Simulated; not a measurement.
# Yb2P2O8, a composed functional: a self-consistent calculation at fixed positions

Program: an electronic-structure code (development build), plane waves with its own PAW datasets. The cell is strained, with displaced atoms. It was generated, and needn't be a real material.

## Input

Lengths are in Å, energies in eV and positions fractional. Keys for the starting density, mixing and convergence are left out.

```yaml
crystal:
  lattice:
    - [-3.375457, 3.394235, 2.950826]
    - [3.381344, -3.396269, 2.95987]
    - [3.399051, 3.419863, -2.953149]
  atoms:
    - { symbol: Yb, position: [0.876041, 0.127271, 0.742931] }
    - { symbol: Yb, position: [0.119426, 0.862335, 0.242463] }
    - { symbol: P, position: [0.62752, 0.3689, 0.234854] }
    - { symbol: P, position: [0.389931, 0.631584, 0.738936] }
    - { symbol: O, position: [0.286232, 0.211451, 0.064822] }
    - { symbol: O, position: [0.224533, 0.636362, 0.931361] }
    - { symbol: O, position: [0.637862, 0.204814, 0.429316] }
    - { symbol: O, position: [0.209848, 0.305244, 0.573783] }
    - { symbol: O, position: [0.70002, 0.785016, 0.919736] }
    - { symbol: O, position: [0.793104, 0.713535, 0.421099] }
    - { symbol: O, position: [0.345214, 0.784005, 0.571646] }
    - { symbol: O, position: [0.795925, 0.357417, 0.068446] }
kpoints:
  mp_grid: { grid: [4, 4, 4], shift: [0.0, 0.0, 0.5] }
magnetization:
  spin_polarized: false
scf:
  occupations: { method: cold, width: 0.0194 }
  lower_state_search: "off"
hamiltonian:
  pseudopotentials: { kind: paw }
  xc: { exchange: rpw86, correlation: lda }
total_charge: -1
basis:
  ecutwfc: 420
```

## Result

- Free energy: -34109.6219 eV per cell, -2842.4685 eV per atom (its zero depends on the PAW datasets)
- Energy extrapolated to zero smearing: -34109.6242 eV per cell
- Valence electrons: 107
- k-points at the start of the run: 32
- Spin: not polarised

Electrons near each atom are the smooth valence density's integral over a sphere (radii in Å: Yb 1.40, P 1.39, O 0.95). The spheres may overlap, only waves up to 11 Å⁻¹ are summed, and the values aren't ionic charges.

| Atom | Electrons |
|---|---|
| Yb 1 | 22.34 |
| Yb 2 | 22.30 |
| P 3 | 9.39 |
| P 4 | 10.93 |
| O 5 | 5.99 |
| O 6 | 5.97 |
| O 7 | 5.93 |
| O 8 | 6.10 |
| O 9 | 6.14 |
| O 10 | 5.99 |
| O 11 | 6.07 |
| O 12 | 6.05 |

Long-wave Fourier components of the smooth valence density, as its integral over the cell times exp(-iG·r), in electrons:

| h k l | d, Å | Re | Im |
|---|---|---|---|
| 0 0 1 | 4.823 | 0.31 | 0.40 |
| 1 -1 0 | 4.790 | -1.97 | 1.48 |
| 0 1 -1 | 4.466 | -20.9 | 0.06 |
| 1 0 0 | 4.463 | 20.0 | -0.12 |
| 0 1 0 | 4.460 | 17.8 | 1.09 |
| 1 0 -1 | 4.451 | 18.1 | 0.03 |
| 1 -1 1 | 3.407 | -46.5 | -0.36 |
| 1 -1 -1 | 3.390 | 47.2 | -2.35 |
| 1 1 -1 | 2.955 | -2.58 | -1.82 |
| 1 0 1 | 2.713 | -10.8 | -1.70 |
| 0 1 -2 | 2.712 | -9.88 | -0.42 |
| 0 1 1 | 2.708 | 11.9 | 0.98 |
| 1 0 -2 | 2.704 | -10.4 | 1.15 |
| 1 -2 1 | 2.702 | -6.85 | 0.59 |

This state isn't known to be the ground state.
